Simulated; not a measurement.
# Sn4Ni2, PBE: a self-consistent calculation at fixed positions

Program: an electronic-structure code (development build), plane waves with its own PAW datasets. The cell is a known structure type with other elements put in, then strained and with its atoms displaced. It was generated, and needn't be a real material.

## Input

Lengths are in Å, energies in eV and positions fractional. Keys for the starting density, mixing and convergence are left out.

```yaml
crystal:
  lattice:
    - [-3.050338, 2.993093, 2.514001]
    - [3.118792, -3.075425, 2.689877]
    - [3.258466, 3.283553, -2.610033]
  atoms:
    - { symbol: Sn, position: [0.625804, 0.175964, 0.806209] }
    - { symbol: Sn, position: [0.18042, 0.344494, 0.476354] }
    - { symbol: Sn, position: [0.355246, 0.82461, 0.144865] }
    - { symbol: Sn, position: [0.870391, 0.685634, 0.522192] }
    - { symbol: Ni, position: [0.248472, 0.269729, 0.006661] }
    - { symbol: Ni, position: [0.745631, 0.758851, 0.018696] }
kpoints:
  mp_grid: { grid: [5, 5, 4], shift: [0.5, 0.0, 0.0] }
magnetization:
  spin_polarized: false
scf:
  occupations: { method: fermi_dirac }
  lower_state_search: "off"
hamiltonian:
  pseudopotentials: { kind: paw }
  xc: pbe
basis:
  ecutwfc: 420
```

## Result

- Free energy: -35775.8085 eV per cell, -5962.6348 eV per atom (its zero depends on the PAW datasets)
- Energy extrapolated to zero smearing: -35775.7608 eV per cell
- Valence electrons: 92
- k-points at the start of the run: 51
- Spin: not polarised

Electrons near each atom are the smooth valence density's integral over a sphere (radii in Å: Sn 1.40, Ni 1.38). The spheres may overlap, only waves up to 11 Å⁻¹ are summed, and the values aren't ionic charges.

| Atom | Electrons |
|---|---|
| Sn 1 | 12.41 |
| Sn 2 | 12.40 |
| Sn 3 | 12.47 |
| Sn 4 | 12.36 |
| Ni 5 | 17.91 |
| Ni 6 | 17.94 |

Long-wave Fourier components of the smooth valence density, as its integral over the cell times exp(-iG·r), in electrons:

| h k l | d, Å | Re | Im |
|---|---|---|---|
| 0 0 1 | 4.620 | 20.6 | -1.04 |
| 1 -1 0 | 4.324 | 20.4 | 1.53 |
| 0 1 0 | 4.082 | -1.57 | 0.99 |
| 0 1 -1 | 4.067 | -1.40 | 0.58 |
| 1 0 -1 | 3.975 | -3.35 | 0.66 |
| 1 0 0 | 3.939 | -2.35 | -2.55 |
| 1 -1 -1 | 3.183 | 5.99 | 7.06 |
| 1 -1 1 | 3.132 | 18.2 | 0.23 |
| 1 1 -1 | 2.600 | 2.60 | -5.23 |
| 0 1 1 | 2.555 | 18.7 | 1.67 |
| 0 1 -2 | 2.543 | -25.8 | 5.05 |
| 1 0 -2 | 2.533 | 15.3 | -4.44 |
| 1 0 1 | 2.506 | -21.5 | -1.45 |
| 1 -2 0 | 2.480 | -17.8 | -0.88 |

This state isn't known to be the ground state.
